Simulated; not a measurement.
# YRh2Si2, r2SCANh: a self-consistent calculation at fixed positions

Program: an electronic-structure code (development build), plane waves with its own PAW datasets. The cell is a known structure type with other elements put in, at an estimated volume. It was generated, and needn't be a real material.

## Input

Lengths are in Å, energies in eV and positions fractional. Keys for the starting density, mixing and convergence are left out.

```yaml
crystal:
  lattice:
    - [0.0, 4.149943, 0.0]
    - [4.149943, 0.0, 0.0]
    - [2.074971, 2.074971, -4.950756]
  atoms:
    - { symbol: "Y", position: [0.0, 0.0, 0.0] }
    - { symbol: Rh, position: [0.75, 0.25, 0.5] }
    - { symbol: Rh, position: [0.25, 0.75, 0.5] }
    - { symbol: Si, position: [0.375, 0.375, 0.25] }
    - { symbol: Si, position: [0.625, 0.625, 0.75] }
kpoints:
  mp_grid: { grid: [3, 3, 2], shift: [0, 0, 0] }
magnetization:
  spin_polarized: false
scf:
  occupations: { method: gaussian, width: 0.1278 }
hamiltonian:
  pseudopotentials: { kind: paw }
  xc: r2scanh
basis:
  ecutwfc: 500
```

## Result

The hybrid ran on the mesh above. Its free energy and density were then corrected to a 5×5×4 mesh, by adding the change that an r2SCAN run showed between the two meshes.

- Free energy: -17972.9448 eV per cell, -3594.5890 eV per atom (its zero depends on the PAW datasets)
- Valence electrons: 53
- k-points at the start of the run: 8
- Spin: not polarised

Electrons near each atom are the smooth valence density's integral over a sphere (radii in Å: Y 1.40, Rh 1.40, Si 1.40). The spheres may overlap, only waves up to 11 Å⁻¹ are summed, and the values aren't ionic charges.

| Atom | Electrons |
|---|---|
| Y 1 | 8.75 |
| Rh 2 | 16.54 |
| Rh 3 | 16.54 |
| Si 4 | 3.77 |
| Si 5 | 3.77 |

Long-wave Fourier components of the smooth valence density, as its integral over the cell times exp(-iG·r), in electrons:

| h k l | d, Å | Re | Im |
|---|---|---|---|
| 0 0 1 | 4.951 | -20.5 | 0.00 |
| 0 1 0 | 3.827 | 4.03 | 0.00 |
| 0 1 1 | 3.827 | 4.03 | 0.00 |
| 1 0 0 | 3.827 | 4.03 | 0.00 |
| 1 0 1 | 3.827 | 4.03 | 0.00 |
| 1 1 1 | 2.934 | -14.1 | 0.00 |
| 1 -1 0 | 2.934 | -14.1 | 0.00 |
| 0 1 -1 | 2.583 | 5.15 | 0.00 |
| 0 1 2 | 2.583 | 5.15 | 0.00 |
| 1 0 2 | 2.583 | 5.15 | 0.00 |
| 1 0 -1 | 2.583 | 5.15 | 0.00 |
| 1 1 0 | 2.524 | 22.2 | 0.00 |
| 1 -1 1 | 2.524 | 22.2 | 0.00 |
| 1 -1 -1 | 2.524 | 22.2 | 0.00 |

This state isn't known to be the ground state.
